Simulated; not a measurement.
# H4K2N2, BLYP: a self-consistent calculation at fixed positions

Program: an electronic-structure code (development build), plane waves with its own PAW datasets. The cell matches entry 1537494 of the Crystallography Open Database, at 1.023 times its volume per atom.

## Input

Lengths are in Å, energies in eV and positions fractional. Keys for the starting density, mixing and convergence are left out.

```yaml
crystal:
  lattice:
    - [4.621063, 0.0, 0.0]
    - [0.0, 3.933849, 0.0]
    - [-0.633678, 0.0, 6.238475]
  atoms:
    - { symbol: H, position: [0.29, 0.04, 0.88] }
    - { symbol: H, position: [0.71, 0.54, 0.12] }
    - { symbol: H, position: [0.71, 0.96, 0.12] }
    - { symbol: H, position: [0.29, 0.46, 0.88] }
    - { symbol: K, position: [0.228, 0.25, 0.295] }
    - { symbol: K, position: [0.772, 0.75, 0.705] }
    - { symbol: "N", position: [0.289, 0.25, 0.778] }
    - { symbol: "N", position: [0.711, 0.75, 0.222] }
kpoints:
  mp_grid: { grid: [4, 5, 3], shift: [0.0, 0.5, 0.5] }
magnetization:
  spin_polarized: false
scf:
  occupations: { method: gaussian, width: 0.0787 }
  lower_state_search: "off"
hamiltonian:
  pseudopotentials: { kind: paw }
  xc: blyp
basis:
  ecutwfc: 420
```

## Result

- Free energy: -3924.1179 eV per cell, -490.5147 eV per atom (its zero depends on the PAW datasets)
- Energy extrapolated to zero smearing: -3924.1179 eV per cell
- Valence electrons: 32
- k-points at the start of the run: 21
- Spin: not polarised

Electrons near each atom are the smooth valence density's integral over a sphere (radii in Å: H 0.66, K 1.40, N 1.02). The spheres may overlap, only waves up to 11 Å⁻¹ are summed, and the values aren't ionic charges.

| Atom | Electrons |
|---|---|
| H 1 | 0.94 |
| H 2 | 0.94 |
| H 3 | 0.94 |
| H 4 | 0.94 |
| K 5 | 7.83 |
| K 6 | 7.83 |
| N 7 | 5.13 |
| N 8 | 5.13 |

Long-wave Fourier components of the smooth valence density, as its integral over the cell times exp(-iG·r), in electrons:

| h k l | d, Å | Re | Im |
|---|---|---|---|
| 0 0 1 | 6.239 | -0.11 | 0.00 |
| 1 0 0 | 4.597 | -1.07 | 0.00 |
| 1 0 -1 | 3.894 | 0.52 | 0.00 |
| 1 0 1 | 3.534 | -2.97 | 0.00 |
| 0 1 1 | 3.328 | -2.33 | 0.00 |
| 0 1 -1 | 3.328 | 2.33 | 0.00 |
| 0 0 2 | 3.119 | -15.7 | 0.00 |
| 1 1 0 | 2.989 | -17.5 | 0.00 |
| 1 -1 0 | 2.989 | 17.5 | 0.00 |
| 1 1 -1 | 2.767 | 4.06 | 0.00 |
| 1 -1 -1 | 2.767 | -4.06 | 0.00 |
| 1 0 -2 | 2.712 | -8.59 | 0.00 |
| 1 1 1 | 2.629 | -1.66 | 0.00 |
| 1 -1 1 | 2.629 | 1.66 | 0.00 |

This state isn't known to be the ground state.
